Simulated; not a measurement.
# Ru4Tb4Ge4, a composed functional: a self-consistent calculation at fixed positions

Program: an electronic-structure code (development build), plane waves with its own PAW datasets. The cell is a known structure type with other elements put in, at an estimated volume. It was generated, and needn't be a real material.

## Input

Lengths are in Å, energies in eV and positions fractional. Keys for the starting density, mixing and convergence are left out.

```yaml
crystal:
  lattice:
    - [7.038134, 0.0, 0.0]
    - [0.0, 4.387262, 0.0]
    - [0.0, 0.0, 7.360532]
  atoms:
    - { symbol: Ru, position: [0.34547, 0.25, 0.43771] }
    - { symbol: Ru, position: [0.15453, 0.75, 0.93771] }
    - { symbol: Ru, position: [0.84547, 0.25, 0.06229] }
    - { symbol: Ru, position: [0.65453, 0.75, 0.56229] }
    - { symbol: Tb, position: [0.00745, 0.25, 0.6919] }
    - { symbol: Tb, position: [0.49255, 0.75, 0.1919] }
    - { symbol: Tb, position: [0.50745, 0.25, 0.8081] }
    - { symbol: Tb, position: [0.99255, 0.75, 0.3081] }
    - { symbol: Ge, position: [0.20722, 0.25, 0.10653] }
    - { symbol: Ge, position: [0.29278, 0.75, 0.60653] }
    - { symbol: Ge, position: [0.70722, 0.25, 0.39347] }
    - { symbol: Ge, position: [0.79278, 0.75, 0.89347] }
kpoints:
  mp_grid: { grid: [3, 4, 3], shift: [0.5, 0.0, 0.5] }
magnetization:
  spin_polarized: false
scf:
  occupations: { method: fermi_dirac }
  lower_state_search: "off"
hamiltonian:
  pseudopotentials: { kind: paw }
  xc:
    exchange: { pbe: { weight: 1.0, kappa: 1.078, mu: 0.2674 } }
    correlation: { pbe: { weight: 1.0, beta: 0.0377 } }
basis:
  ecutwfc: 420
```

## Result

- Free energy: -81135.1588 eV per cell, -6761.2632 eV per atom (its zero depends on the PAW datasets)
- Energy extrapolated to zero smearing: -81133.8627 eV per cell
- Valence electrons: 196
- k-points at the start of the run: 12
- Spin: not polarised

Electrons near each atom are the smooth valence density's integral over a sphere (radii in Å: Ru 1.40, Tb 1.40, Ge 1.40). The spheres may overlap, only waves up to 11 Å⁻¹ are summed, and the values aren't ionic charges.

| Atom | Electrons |
|---|---|
| Ru 1 | 15.26 |
| Ru 2 | 15.26 |
| Ru 3 | 15.26 |
| Ru 4 | 15.26 |
| Tb 5 | 17.00 |
| Tb 6 | 17.00 |
| Tb 7 | 17.00 |
| Tb 8 | 17.00 |
| Ge 9 | 13.26 |
| Ge 10 | 13.26 |
| Ge 11 | 13.26 |
| Ge 12 | 13.26 |

Long-wave Fourier components of the smooth valence density, as its integral over the cell times exp(-iG·r), in electrons:

| h k l | d, Å | Re | Im |
|---|---|---|---|
| 1 0 1 | 5.087 | 15.7 | 0.00 |
| 1 0 -1 | 5.087 | 15.7 | 0.00 |
| 0 1 1 | 3.769 | 6.02 | 0.00 |
| 0 1 -1 | 3.769 | -6.02 | 0.00 |
| 0 0 2 | 3.680 | 2.26 | 0.00 |
| 2 0 0 | 3.519 | -0.59 | 0.00 |
| 1 1 1 | 3.322 | 2.21 | 0.00 |
| 1 1 -1 | 3.322 | 2.21 | 0.00 |
| 1 -1 1 | 3.322 | -2.21 | 0.00 |
| 1 -1 -1 | 3.322 | -2.21 | 0.00 |
| 1 0 2 | 3.261 | -15.4 | 0.00 |
| 1 0 -2 | 3.261 | 15.4 | 0.00 |
| 2 0 1 | 3.175 | 6.01 | 0.00 |
| 2 0 -1 | 3.175 | -6.01 | 0.00 |

A later search on this cell and these settings reached a state 2.5 meV per atom lower, so the state above isn't the ground state.
